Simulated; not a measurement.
# HgSc, PBE: a self-consistent calculation at fixed positions

Program: an electronic-structure code (development build), plane waves with its own PAW datasets. The cell is a known structure type with other elements put in, then strained and with its atoms displaced. It was generated, and needn't be a real material.

## Input

Lengths are in Å, energies in eV and positions fractional. Keys for the starting density, mixing and convergence are left out.

```yaml
crystal:
  lattice:
    - [3.710273, -0.000248, -0.004953]
    - [-0.000248, 3.631368, 0.015264]
    - [-0.004953, 0.015264, 3.662431]
  atoms:
    - { symbol: Hg, position: [0.509967, 0.467917, 0.470346] }
    - { symbol: Sc, position: [0.950444, 0.000144, 0.036653] }
kpoints:
  mp_grid: { grid: [5, 5, 5], shift: [0.5, 0.5, 0.0] }
magnetization:
  spin_polarized: false
scf:
  occupations: { method: fermi_dirac }
  lower_state_search: "off"
hamiltonian:
  pseudopotentials: { kind: paw }
  xc: pbe
basis:
  ecutwfc: 420
```

## Result

- Free energy: -15949.9613 eV per cell, -7974.9807 eV per atom (its zero depends on the PAW datasets)
- Energy extrapolated to zero smearing: -15949.9282 eV per cell
- Valence electrons: 31
- k-points at the start of the run: 63
- Spin: not polarised

Electrons near each atom are the smooth valence density's integral over a sphere (radii in Å: Hg 1.40, Sc 1.40). The spheres may overlap, only waves up to 11 Å⁻¹ are summed, and the values aren't ionic charges.

| Atom | Electrons |
|---|---|
| Hg 1 | 18.63 |
| Sc 2 | 9.33 |

Long-wave Fourier components of the smooth valence density, as its integral over the cell times exp(-iG·r), in electrons:

| h k l | d, Å | Re | Im |
|---|---|---|---|
| 1 0 0 | 3.710 | -7.55 | 3.18 |
| 0 0 1 | 3.662 | -7.13 | -4.37 |
| 0 1 0 | 3.631 | -6.85 | -2.90 |
| 1 0 -1 | 2.610 | 15.3 | 0.14 |
| 1 0 1 | 2.603 | 16.3 | 1.79 |
| 1 -1 0 | 2.595 | 15.7 | -1.15 |
| 1 1 0 | 2.595 | 16.0 | 3.17 |
| 0 1 1 | 2.590 | 15.3 | 2.85 |
| 0 1 -1 | 2.568 | 16.0 | 1.39 |
| 1 -1 -1 | 2.125 | -3.73 | 5.99 |
| 1 1 1 | 2.122 | -3.50 | -2.33 |
| 1 1 -1 | 2.113 | -4.53 | 2.69 |
| 1 -1 1 | 2.110 | -3.88 | 1.01 |
| 2 0 0 | 1.855 | 9.72 | 1.28 |

This state isn't known to be the ground state.
